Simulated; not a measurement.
# Cl4Zn2, a composed functional: a self-consistent calculation at fixed positions

Program: an electronic-structure code (development build), plane waves with its own PAW datasets. The cell is strained, with displaced atoms. It was generated, and needn't be a real material.

## Input

Lengths are in Å, energies in eV and positions fractional. Keys for the starting density, mixing and convergence are left out.

```yaml
crystal:
  lattice:
    - [0.038897, 5.386955, -0.018549]
    - [5.349283, 0.038897, 0.034672]
    - [2.660914, 2.730674, -5.145534]
  atoms:
    - { symbol: Cl, position: [0.369631, 0.375913, 0.75011] }
    - { symbol: Cl, position: [0.629601, 0.131696, 0.252873] }
    - { symbol: Cl, position: [0.882447, 0.848876, 0.758186] }
    - { symbol: Cl, position: [0.115821, 0.641412, 0.233535] }
    - { symbol: Zn, position: [0.0065, 0.9944, 0.008714] }
    - { symbol: Zn, position: [0.757429, 0.236057, 0.514193] }
kpoints:
  mp_grid: { grid: [2, 2, 2], shift: [0, 0, 0] }
magnetization:
  spin_polarized: false
scf:
  occupations: { method: fermi_dirac, width: 0.1372 }
hamiltonian:
  pseudopotentials: { kind: paw }
  xc: { preset: r2scan0, exx: 0.193 }
basis:
  ecutwfc: 500
```

## Result

The hybrid ran on the mesh above. Its free energy and density were then corrected to a 4×4×4 mesh, by adding the change that an r2SCAN run showed between the two meshes.

- Free energy: -10990.8816 eV per cell, -1831.8136 eV per atom (its zero depends on the PAW datasets)
- Valence electrons: 52
- k-points at the start of the run: 8
- Spin: not polarised

Electrons near each atom are the smooth valence density's integral over a sphere (radii in Å: Cl 1.28, Zn 1.40). The spheres may overlap, only waves up to 11 Å⁻¹ are summed, and the values aren't ionic charges.

| Atom | Electrons |
|---|---|
| Cl 1 | 6.26 |
| Cl 2 | 6.27 |
| Cl 3 | 6.24 |
| Cl 4 | 6.34 |
| Zn 5 | 11.52 |
| Zn 6 | 11.25 |

Long-wave Fourier components of the smooth valence density, as its integral over the cell times exp(-iG·r), in electrons:

| h k l | d, Å | Re | Im |
|---|---|---|---|
| 0 0 1 | 5.153 | 0.81 | 0.36 |
| 1 0 1 | 4.788 | 9.99 | -11.1 |
| 0 1 0 | 4.773 | 10.5 | -8.78 |
| 1 0 0 | 4.760 | 11.1 | 9.61 |
| 0 1 1 | 4.722 | 9.34 | 9.54 |
| 1 1 1 | 3.823 | -0.02 | -0.71 |
| 1 -1 0 | 3.768 | 0.05 | -1.04 |
| 1 1 0 | 3.077 | 16.9 | 14.9 |
| 1 1 2 | 3.064 | 17.2 | -16.6 |
| 1 -1 1 | 3.062 | 16.6 | 11.3 |
| 1 -1 -1 | 3.021 | 16.8 | -14.7 |
| 0 1 -1 | 2.908 | 6.71 | 9.80 |
| 1 0 2 | 2.906 | 8.81 | 6.26 |
| 1 0 -1 | 2.887 | 8.49 | -8.15 |

This state isn't known to be the ground state.
